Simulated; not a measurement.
# SnSe4Cu2Zn, a composed functional: a self-consistent calculation at fixed positions

Program: an electronic-structure code (development build), plane waves with its own PAW datasets. The cell is strained, with displaced atoms. It was generated, and needn't be a real material.

## Input

Lengths are in Å, energies in eV and positions fractional. Keys for the starting density, mixing and convergence are left out.

```yaml
crystal:
  lattice:
    - [0.011643, 5.67644, -0.150428]
    - [5.815559, 0.011643, -0.074595]
    - [2.987943, 2.993959, -5.771668]
  atoms:
    - { symbol: Sn, position: [0.512197, 0.524366, 0.983079] }
    - { symbol: Se, position: [0.616172, 0.648176, 0.246426] }
    - { symbol: Se, position: [0.370731, 0.888128, 0.740289] }
    - { symbol: Se, position: [0.080121, 0.090699, 0.261934] }
    - { symbol: Se, position: [0.907986, 0.405546, 0.739176] }
    - { symbol: Cu, position: [0.746187, 0.233868, 0.492769] }
    - { symbol: Cu, position: [0.258039, 0.753377, 0.49379] }
    - { symbol: Zn, position: [0.984332, 0.9698, 0.010544] }
kpoints:
  mp_grid: { grid: [4, 4, 3], shift: [0.5, 0.5, 0.0] }
magnetization:
  spin_polarized: false
scf:
  occupations: { method: cold, width: 0.0213 }
  lower_state_search: "off"
hamiltonian:
  pseudopotentials: { kind: paw }
  xc: { exchange: r2scan, correlation: pbe }
basis:
  ecutwfc: 500
```

## Result

- Free energy: -44538.1457 eV per cell, -5567.2682 eV per atom (its zero depends on the PAW datasets)
- Energy extrapolated to zero smearing: -44538.1457 eV per cell
- Valence electrons: 128
- k-points at the start of the run: 24
- Spin: not polarised

Electrons near each atom are the smooth valence density's integral over a sphere (radii in Å: Sn 1.40, Se 1.40, Cu 1.40, Zn 1.40). The spheres may overlap, only waves up to 11 Å⁻¹ are summed, and the values aren't ionic charges.

| Atom | Electrons |
|---|---|
| Sn 1 | 12.22 |
| Se 2 | 15.29 |
| Se 3 | 15.25 |
| Se 4 | 15.14 |
| Se 5 | 15.20 |
| Cu 6 | 18.48 |
| Cu 7 | 18.71 |
| Zn 8 | 11.45 |

Long-wave Fourier components of the smooth valence density, as its integral over the cell times exp(-iG·r), in electrons:

| h k l | d, Å | Re | Im |
|---|---|---|---|
| 0 0 1 | 5.652 | -15.4 | -0.97 |
| 0 1 1 | 5.225 | -1.55 | -1.93 |
| 1 0 1 | 5.179 | 4.29 | 1.12 |
| 0 1 0 | 5.117 | 3.75 | 8.51 |
| 1 0 0 | 4.964 | 1.88 | 1.94 |
| 1 1 1 | 4.066 | -12.7 | -9.82 |
| 1 -1 0 | 4.053 | -13.3 | 3.81 |
| 1 1 2 | 3.392 | 46.8 | 50.5 |
| 1 -1 1 | 3.325 | 52.8 | -46.1 |
| 1 -1 -1 | 3.263 | 44.2 | 42.2 |
| 1 0 2 | 3.218 | -3.00 | -0.13 |
| 1 1 0 | 3.216 | 45.9 | -41.8 |
| 0 1 2 | 3.200 | 1.70 | -1.84 |
| 0 1 -1 | 3.125 | -4.16 | 8.43 |

This state isn't known to be the ground state.
